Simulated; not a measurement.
# Pt4Zn4, PBE: a self-consistent calculation at fixed positions

Program: an electronic-structure code (development build), plane waves with its own PAW datasets. The cell is a slab in vacuum. It was generated, and needn't be a real material.

## Input

Lengths are in Å, energies in eV and positions fractional. Keys for the starting density, mixing and convergence are left out.

```yaml
crystal:
  lattice:
    - [2.928023, 0.0, 0.0]
    - [-0.024215, 2.855639, 0.0]
    - [0.0, 0.0, 29.44942616]
  atoms:
    - { symbol: Pt, position: [0.014992, 0.994471, 0.35343046] }
    - { symbol: Pt, position: [0.960731, 0.886107, 0.47827727] }
    - { symbol: Pt, position: [0.991319, 0.047351, 0.59344772] }
    - { symbol: Pt, position: [0.940894, 0.863933, 0.71136959] }
    - { symbol: Zn, position: [0.443736, 0.477052, 0.28863041] }
    - { symbol: Zn, position: [0.360569, 0.495178, 0.41054193] }
    - { symbol: Zn, position: [0.475785, 0.400148, 0.53793724] }
    - { symbol: Zn, position: [0.397064, 0.436651, 0.66039126] }
kpoints:
  mp_grid: { grid: [6, 6, 1], shift: [0.5, 0.0, 0.0] }
magnetization:
  spin_polarized: false
scf:
  occupations: { method: gaussian, width: 0.1179 }
hamiltonian:
  pseudopotentials: { kind: paw }
  xc: pbe
efield:
  axis: 3
  dipole_correction: true
  amplitude: 0.219
basis:
  ecutwfc: 420
```

## Result

- Free energy: -63369.6961 eV per cell, -7921.2120 eV per atom (its zero depends on the PAW datasets)
- Energy extrapolated to zero smearing: -63369.6880 eV per cell
- Valence electrons: 120
- k-points at the start of the run: 18
- Spin: not polarised

Electrons near each atom are the smooth valence density's integral over a sphere (radii in Å: Pt 1.40, Zn 1.40). The spheres may overlap, only waves up to 11 Å⁻¹ are summed, and the values aren't ionic charges.

| Atom | Electrons |
|---|---|
| Pt 1 | 17.04 |
| Pt 2 | 16.96 |
| Pt 3 | 17.05 |
| Pt 4 | 16.97 |
| Zn 5 | 11.04 |
| Zn 6 | 11.52 |
| Zn 7 | 11.67 |
| Zn 8 | 11.66 |

Long-wave Fourier components of the smooth valence density, as its integral over the cell times exp(-iG·r), in electrons:

| h k l | d, Å | Re | Im |
|---|---|---|---|
| 0 0 1 | 29.449 | -78.7 | 5.55 |
| 0 0 2 | 14.725 | 3.54 | -2.65 |
| 0 0 3 | 9.816 | 26.5 | -3.04 |
| 0 0 4 | 7.362 | -3.58 | 0.97 |
| 0 0 5 | 5.890 | -17.1 | 6.91 |
| 0 0 6 | 4.908 | 5.75 | -8.45 |
| 0 0 7 | 4.207 | 10.4 | -0.71 |
| 0 0 8 | 3.681 | -3.48 | 11.6 |
| 0 0 9 | 3.272 | -12.0 | -14.5 |
| 0 0 10 | 2.945 | 9.95 | 9.84 |
| 1 0 0 | 2.928 | 13.4 | -9.60 |
| 1 0 1 | 2.914 | -16.0 | 15.1 |
| 1 0 -1 | 2.914 | -3.69 | -1.75 |
| 1 0 2 | 2.872 | 7.07 | 0.28 |

This state isn't known to be the ground state.
